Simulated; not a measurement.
# Sc2SiSm2, a composed functional: a self-consistent calculation at fixed positions

Program: an electronic-structure code (development build), plane waves with its own PAW datasets. The cell is a crystal's, with a point defect. It was generated, and needn't be a real material.

## Input

Lengths are in Å, energies in eV and positions fractional. Keys for the starting density, mixing and convergence are left out.

```yaml
crystal:
  lattice:
    - [-0.060412, 4.142488, 0.046199]
    - [4.150911, -0.060412, 0.019023]
    - [2.010468, 1.956567, -7.714105]
  atoms:
    - { symbol: Sc, position: [0.509948, 0.997083, 0.003488] }
    - { symbol: Sc, position: [0.005024, 0.50436, 0.996987] }
    - { symbol: Si, position: [0.868186, 0.874065, 0.242675] }
    - { symbol: Sm, position: [0.316921, 0.315751, 0.351383] }
    - { symbol: Sm, position: [0.676894, 0.683006, 0.655313] }
kpoints:
  mp_grid: { grid: [5, 5, 3], shift: [0.0, 0.0, 0.5] }
magnetization:
  spin_polarized: false
scf:
  occupations: { method: gaussian, width: 0.2439 }
  lower_state_search: standard
hamiltonian:
  pseudopotentials: { kind: paw }
  xc: { exchange: r2scan, correlation: pbe }
basis:
  ecutwfc: 500
```

## Result

- Free energy: -21425.0506 eV per cell, -4285.0101 eV per atom (its zero depends on the PAW datasets)
- Energy extrapolated to zero smearing: -21424.8930 eV per cell
- Valence electrons: 58
- k-points at the start of the run: 38
- Spin: not polarised

Electrons near each atom are the smooth valence density's integral over a sphere (radii in Å: Sc 1.40, Si 1.40, Sm 1.40). The spheres may overlap, only waves up to 11 Å⁻¹ are summed, and the values aren't ionic charges.

| Atom | Electrons |
|---|---|
| Sc 1 | 9.59 |
| Sc 2 | 9.58 |
| Si 3 | 3.48 |
| Sm 4 | 13.73 |
| Sm 5 | 13.70 |

Long-wave Fourier components of the smooth valence density, as its integral over the cell times exp(-iG·r), in electrons:

| h k l | d, Å | Re | Im |
|---|---|---|---|
| 0 0 1 | 7.745 | 3.58 | -3.13 |
| 1 0 0 | 4.022 | -7.94 | 1.58 |
| 0 1 0 | 4.018 | -7.41 | 1.79 |
| 0 1 1 | 3.999 | -9.64 | -1.13 |
| 1 0 1 | 3.978 | -9.14 | -0.68 |
| 0 0 2 | 3.873 | 5.92 | 0.07 |
| 1 0 -1 | 3.266 | 17.3 | 1.63 |
| 0 1 -1 | 3.250 | 17.2 | 1.98 |
| 0 1 2 | 3.219 | 17.4 | -1.89 |
| 1 0 2 | 3.196 | 17.4 | -0.66 |
| 1 -1 0 | 2.975 | 6.06 | 0.83 |
| 1 1 1 | 2.889 | 5.77 | 0.79 |
| 1 -1 -1 | 2.785 | -20.6 | 0.86 |
| 1 -1 1 | 2.768 | -21.0 | -0.12 |

This state isn't known to be the ground state.
